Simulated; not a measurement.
# Ag2O6Na2, PBE: a self-consistent calculation at fixed positions

Program: an electronic-structure code (development build), plane waves with its own PAW datasets. The cell is a known structure type with other elements put in, then strained and with its atoms displaced. It was generated, and needn't be a real material.

## Input

Lengths are in Å, energies in eV and positions fractional. Keys for the starting density, mixing and convergence are left out.

```yaml
crystal:
  lattice:
    - [2.58401, 4.47692, -0.000394]
    - [-2.584977, 4.477478, 0.000431]
    - [-0.000468, -2.984779, 4.946366]
  atoms:
    - { symbol: Ag, position: [0.402179, 0.335777, 0.063311] }
    - { symbol: Ag, position: [0.681966, 0.660184, 0.953523] }
    - { symbol: O, position: [0.526223, 0.946836, 0.779083] }
    - { symbol: O, position: [0.319913, 0.510298, 0.761625] }
    - { symbol: O, position: [0.967554, 0.232291, 0.770114] }
    - { symbol: O, position: [0.485741, 0.061563, 0.261028] }
    - { symbol: O, position: [0.750235, 0.40773, 0.195171] }
    - { symbol: O, position: [0.062722, 0.676445, 0.197645] }
    - { symbol: Na, position: [0.152248, 0.108976, 0.423301] }
    - { symbol: Na, position: [0.941022, 0.789985, 0.610397] }
kpoints:
  mp_grid: { grid: [4, 4, 4], shift: [0.0, 0.0, 0.5] }
magnetization:
  spin_polarized: false
scf:
  occupations: { method: fermi_dirac, width: 0.1206 }
  lower_state_search: "off"
hamiltonian:
  pseudopotentials: { kind: paw }
  xc: pbe
basis:
  ecutwfc: 420
```

## Result

- Free energy: -21542.5533 eV per cell, -2154.2553 eV per atom (its zero depends on the PAW datasets)
- Energy extrapolated to zero smearing: -21542.4891 eV per cell
- Valence electrons: 92
- k-points at the start of the run: 32
- Spin: not polarised

Electrons near each atom are the smooth valence density's integral over a sphere (radii in Å: Ag 1.40, O 0.95, Na 1.40). The spheres may overlap, only waves up to 11 Å⁻¹ are summed, and the values aren't ionic charges.

| Atom | Electrons |
|---|---|
| Ag 1 | 19.14 |
| Ag 2 | 19.03 |
| O 3 | 5.69 |
| O 4 | 5.58 |
| O 5 | 5.48 |
| O 6 | 5.51 |
| O 7 | 5.68 |
| O 8 | 5.69 |
| Na 9 | 8.73 |
| Na 10 | 8.95 |

Long-wave Fourier components of the smooth valence density, as its integral over the cell times exp(-iG·r), in electrons:

| h k l | d, Å | Re | Im |
|---|---|---|---|
| 0 0 1 | 4.946 | 22.1 | 0.30 |
| 0 1 0 | 4.287 | -9.52 | -1.03 |
| 1 1 -1 | 4.286 | -11.7 | 2.81 |
| 1 0 0 | 4.285 | -9.67 | 1.51 |
| 1 1 0 | 3.833 | -13.6 | 3.31 |
| 1 0 -1 | 3.833 | -17.7 | 5.43 |
| 0 1 -1 | 3.833 | -10.3 | -1.50 |
| 0 1 1 | 2.857 | -29.5 | -0.01 |
| 1 1 -2 | 2.857 | -30.0 | 1.78 |
| 1 0 1 | 2.856 | -25.9 | 11.0 |
| 1 2 -1 | 2.585 | 20.3 | -0.36 |
| 2 1 -1 | 2.585 | 22.7 | -10.4 |
| 1 -1 0 | 2.584 | 19.5 | -10.9 |
| 1 0 -2 | 2.474 | -2.43 | 4.21 |

This state isn't known to be the ground state.
